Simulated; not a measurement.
# Cu2O4Li2, r2SCAN +U: a self-consistent calculation at fixed positions

Program: an electronic-structure code (development build), plane waves with its own PAW datasets. The cell is a known structure type with other elements put in, at an estimated volume. It was generated, and needn't be a real material.

## Input

Lengths are in Å, energies in eV and positions fractional. Keys for the starting density, mixing and convergence are left out.

```yaml
crystal:
  lattice:
    - [1.4320348, 2.48036458, 0.0]
    - [-2.86407162, 3.30715243, 4.97093433]
    - [1.4320348, 0.82678786, 4.97093433]
  atoms:
    - { symbol: Cu, position: [0.25, 0.25, 0.25] }
    - { symbol: Cu, position: [0.75, 0.75, 0.75] }
    - { symbol: O, position: [0.1373, 0.6209, 0.1045] }
    - { symbol: O, position: [0.6373, 0.1209, 0.6045] }
    - { symbol: O, position: [0.3627, 0.8791, 0.3955] }
    - { symbol: O, position: [0.8627, 0.3791, 0.8955] }
    - { symbol: Li, position: [0.0, 0.0, 0.0] }
    - { symbol: Li, position: [0.5, 0.5, 0.5] }
kpoints:
  mp_grid: { grid: [6, 4, 5], shift: [0.0, 0.5, 0.0] }
magnetization:
  spin_polarized: true
scf:
  occupations: { method: fermi_dirac }
hamiltonian:
  pseudopotentials: { kind: paw }
  xc: r2scan
  hubbard:
    projectors: all-electron-ortho-atomic
    sites: [{ species: Cu, l: d, u_eff: 4.96 }]
basis:
  ecutwfc: 500
```

## Result

- Free energy: -15944.0015 eV per cell, -1993.0002 eV per atom (its zero depends on the PAW datasets)
- Energy extrapolated to zero smearing: -15944.0008 eV per cell
- Valence electrons: 68
- k-points at the start of the run: 60
- Spin: collinear
- Total spin moment of the cell: about 4.0 μB

Electrons near each atom are the smooth valence density's integral over a sphere (radii in Å: Cu 1.40, O 0.95, Li 1.40). The spheres may overlap, only waves up to 11 Å⁻¹ are summed, and the values aren't ionic charges. The spin moments are the program's own, from other spheres that don't overlap.

| Atom | Electrons | Spin moment, μB |
|---|---|---|
| Cu 1 | 19.22 | 0.97 |
| Cu 2 | 19.22 | 0.97 |
| O 3 | 5.68 | 0.49 |
| O 4 | 5.68 | 0.49 |
| O 5 | 5.68 | 0.49 |
| O 6 | 5.68 | 0.49 |
| Li 7 | 3.17 | 0.01 |
| Li 8 | 3.17 | 0.01 |

Long-wave Fourier components of the smooth valence density, as its integral over the cell times exp(-iG·r), in electrons:

| h k l | d, Å | Re | Im |
|---|---|---|---|
| 0 1 1 | 4.971 | -32.3 | 0.00 |
| 0 2 2 | 2.486 | 14.7 | 0.00 |
| 1 0 1 | 2.447 | -21.8 | 0.00 |
| 1 1 0 | 2.447 | -21.8 | 0.00 |
| 0 2 0 | 2.447 | -21.8 | 0.00 |
| 1 2 1 | 2.354 | 14.0 | 0.00 |
| 1 -1 0 | 2.354 | 14.0 | 0.00 |
| 0 1 -1 | 2.354 | 14.0 | 0.00 |
| 1 0 -1 | 2.065 | 38.6 | 0.00 |
| 1 1 2 | 2.065 | 38.6 | 0.00 |
| 0 3 1 | 2.065 | 38.6 | 0.00 |
| 1 3 2 | 1.907 | -16.1 | 0.00 |
| 1 -2 -1 | 1.907 | -16.1 | 0.00 |
| 0 0 2 | 1.907 | -16.1 | 0.00 |

This state isn't known to be the ground state.
